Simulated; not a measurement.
# La2Pd2K2O6, r2SCAN: a self-consistent calculation at fixed positions

Program: an electronic-structure code (development build), plane waves with its own PAW datasets. The cell is strained, with displaced atoms. It was generated, and needn't be a real material.

## Input

Lengths are in Å, energies in eV and positions fractional. Keys for the starting density, mixing and convergence are left out.

```yaml
crystal:
  lattice:
    - [-0.009638, 3.919021, -0.00052]
    - [6.525257, -1.975746, 0.049101]
    - [1.897596, -0.003919, -7.237861]
  atoms:
    - { symbol: La, position: [0.656214, 0.299516, 0.916398] }
    - { symbol: La, position: [0.338873, 0.696912, 0.083154] }
    - { symbol: Pd, position: [0.011447, 0.015215, 0.214264] }
    - { symbol: Pd, position: [0.998327, 0.986683, 0.772305] }
    - { symbol: K, position: [0.36761, 0.717635, 0.563034] }
    - { symbol: K, position: [0.637837, 0.287284, 0.437989] }
    - { symbol: O, position: [0.844292, 0.672752, 0.861396] }
    - { symbol: O, position: [0.163449, 0.331122, 0.127777] }
    - { symbol: O, position: [0.482329, 0.990002, 0.794372] }
    - { symbol: O, position: [0.50477, 0.00873, 0.205243] }
    - { symbol: O, position: [0.144209, 0.296385, 0.713609] }
    - { symbol: O, position: [0.828442, 0.688848, 0.285887] }
kpoints:
  mp_grid: { grid: [5, 3, 3], shift: [0.0, 0.0, 0.0] }
magnetization:
  spin_polarized: false
scf:
  occupations: { method: cold, width: 0.0175 }
  lower_state_search: "off"
hamiltonian:
  pseudopotentials: { kind: paw }
  xc: r2scan
basis:
  ecutwfc: 500
```

## Result

- Free energy: -33007.4683 eV per cell, -2750.6224 eV per atom (its zero depends on the PAW datasets)
- Energy extrapolated to zero smearing: -33007.4683 eV per cell
- Valence electrons: 112
- k-points at the start of the run: 23
- Spin: not polarised

Electrons near each atom are the smooth valence density's integral over a sphere (radii in Å: La 1.40, Pd 1.40, K 1.40, O 0.95). The spheres may overlap, only waves up to 11 Å⁻¹ are summed, and the values aren't ionic charges.

| Atom | Electrons |
|---|---|
| La 1 | 8.30 |
| La 2 | 8.29 |
| Pd 3 | 17.78 |
| Pd 4 | 17.92 |
| K 5 | 7.88 |
| K 6 | 7.89 |
| O 7 | 5.72 |
| O 8 | 5.72 |
| O 9 | 5.80 |
| O 10 | 5.80 |
| O 11 | 5.70 |
| O 12 | 5.67 |

Long-wave Fourier components of the smooth valence density, as its integral over the cell times exp(-iG·r), in electrons:

| h k l | d, Å | Re | Im |
|---|---|---|---|
| 0 0 1 | 7.252 | 15.2 | 0.60 |
| 0 1 0 | 6.320 | 25.5 | -0.25 |
| 0 1 1 | 5.480 | 6.20 | 0.51 |
| 0 1 -1 | 4.272 | 3.55 | -1.10 |
| 1 -1 0 | 3.748 | 13.7 | -0.88 |
| 1 0 0 | 3.738 | 13.7 | -0.83 |
| 0 0 2 | 3.626 | -29.2 | -2.22 |
| 0 1 2 | 3.545 | -29.7 | -2.57 |
| 1 -1 -1 | 3.433 | 4.06 | 0.03 |
| 1 0 1 | 3.426 | 7.05 | 0.19 |
| 1 -1 1 | 3.235 | 4.78 | -0.17 |
| 1 0 -1 | 3.228 | 5.58 | -1.89 |
| 0 2 1 | 3.200 | 1.73 | -0.94 |
| 0 2 0 | 3.160 | 3.85 | -0.64 |

This state isn't known to be the ground state.
